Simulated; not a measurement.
# SnW, a composed functional: a self-consistent calculation at fixed positions

Program: an electronic-structure code (development build), plane waves with its own PAW datasets. The cell is a crystal's, with a point defect. It was generated, and needn't be a real material.

## Input

Lengths are in Å, energies in eV and positions fractional. Keys for the starting density, mixing and convergence are left out.

```yaml
crystal:
  lattice:
    - [3.553301, 0.01339, 0.156284]
    - [-1.765054, 3.14876, 0.037019]
    - [0.15266, 0.129893, 3.537296]
  atoms:
    - { symbol: Sn, position: [0.039851, 0.061154, 0.984659] }
    - { symbol: W, position: [0.613823, 0.405209, 0.476824] }
kpoints:
  mp_grid: { grid: [6, 6, 5], shift: [0.5, 0.5, 0.0] }
magnetization:
  spin_polarized: false
scf:
  occupations: { method: fermi_dirac, width: 0.0164 }
  lower_state_search: "off"
hamiltonian:
  pseudopotentials: { kind: paw }
  xc: { exchange: r2scan, correlation: pbe }
basis:
  ecutwfc: 500
```

## Result

- Free energy: -16430.5761 eV per cell, -8215.2880 eV per atom (its zero depends on the PAW datasets)
- Energy extrapolated to zero smearing: -16430.5755 eV per cell
- Valence electrons: 28
- k-points at the start of the run: 90
- Spin: not polarised

Electrons near each atom are the smooth valence density's integral over a sphere (radii in Å: Sn 1.40, W 1.40). The spheres may overlap, only waves up to 11 Å⁻¹ are summed, and the values aren't ionic charges.

| Atom | Electrons |
|---|---|
| Sn 1 | 12.75 |
| W 2 | 12.47 |

Long-wave Fourier components of the smooth valence density, as its integral over the cell times exp(-iG·r), in electrons:

| h k l | d, Å | Re | Im |
|---|---|---|---|
| 0 0 1 | 3.520 | 0.69 | -0.37 |
| 0 1 0 | 3.149 | 1.45 | -7.52 |
| 1 0 0 | 3.092 | 2.35 | 2.83 |
| 1 -1 0 | 3.085 | 10.2 | -6.22 |
| 1 0 1 | 2.463 | 11.4 | -4.02 |
| 0 1 1 | 2.437 | 10.5 | 1.83 |
| 1 -1 1 | 2.367 | 4.21 | 6.32 |
| 1 -1 -1 | 2.276 | 5.58 | 5.09 |
| 0 1 -1 | 2.267 | 9.72 | -0.72 |
| 1 0 -1 | 2.204 | 8.47 | -5.43 |
| 1 1 0 | 1.808 | 6.74 | -3.06 |
| 1 -2 0 | 1.804 | 5.01 | 5.29 |
| 2 -1 0 | 1.772 | 5.71 | 2.21 |
| 0 0 2 | 1.760 | 6.93 | 1.64 |

This state isn't known to be the ground state.
